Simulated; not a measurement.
# BaB6, PBE: a self-consistent calculation at fixed positions

Program: an electronic-structure code (development build), plane waves with its own PAW datasets. The cell is strained, with displaced atoms. It was generated, and needn't be a real material.

## Input

Lengths are in Å, energies in eV and positions fractional. Keys for the starting density, mixing and convergence are left out.

```yaml
crystal:
  lattice:
    - [4.273902, -0.013595, -0.011472]
    - [-0.013595, 4.28208, 0.018818]
    - [-0.011472, 0.018818, 4.237751]
  atoms:
    - { symbol: Ba, position: [0.995274, 0.992621, 0.974359] }
    - { symbol: B, position: [0.252817, 0.534702, 0.532693] }
    - { symbol: B, position: [0.4921, 0.140694, 0.505231] }
    - { symbol: B, position: [0.834067, 0.528797, 0.464287] }
    - { symbol: B, position: [0.532047, 0.815078, 0.56086] }
    - { symbol: B, position: [0.49973, 0.490739, 0.202393] }
    - { symbol: B, position: [0.500477, 0.518328, 0.77519] }
kpoints:
  mp_grid: { grid: [4, 4, 4], shift: [0.5, 0.0, 0.5] }
magnetization:
  spin_polarized: false
scf:
  occupations: { method: fermi_dirac }
  lower_state_search: "off"
hamiltonian:
  pseudopotentials: { kind: paw }
  xc: pbe
basis:
  ecutwfc: 420
```

## Result

- Free energy: -6884.1611 eV per cell, -983.4516 eV per atom (its zero depends on the PAW datasets)
- Energy extrapolated to zero smearing: -6884.1462 eV per cell
- Valence electrons: 28
- k-points at the start of the run: 32
- Spin: not polarised

Electrons near each atom are the smooth valence density's integral over a sphere (radii in Å: Ba 1.40, B 1.15). The spheres may overlap, only waves up to 11 Å⁻¹ are summed, and the values aren't ionic charges.

| Atom | Electrons |
|---|---|
| Ba 1 | 7.48 |
| B 2 | 3.66 |
| B 3 | 3.24 |
| B 4 | 3.03 |
| B 5 | 3.92 |
| B 6 | 3.10 |
| B 7 | 3.72 |

Long-wave Fourier components of the smooth valence density, as its integral over the cell times exp(-iG·r), in electrons:

| h k l | d, Å | Re | Im |
|---|---|---|---|
| 0 1 0 | 4.282 | -0.45 | 1.57 |
| 1 0 0 | 4.274 | -1.61 | 0.19 |
| 0 0 1 | 4.238 | -1.51 | 1.83 |
| 1 -1 0 | 3.034 | 4.39 | 0.49 |
| 0 1 1 | 3.025 | 3.28 | 0.15 |
| 1 0 -1 | 3.017 | 4.39 | 0.45 |
| 1 1 0 | 3.015 | 3.90 | 0.40 |
| 1 0 1 | 3.001 | 5.22 | -0.18 |
| 0 1 -1 | 2.999 | 4.68 | -1.32 |
| 1 -1 -1 | 2.479 | 5.06 | -0.70 |
| 1 1 1 | 2.460 | 4.28 | 0.29 |
| 1 -1 1 | 2.455 | 2.97 | 0.02 |
| 1 1 -1 | 2.454 | 4.15 | -0.40 |
| 0 2 0 | 2.141 | 3.39 | -0.65 |

This state isn't known to be the ground state.
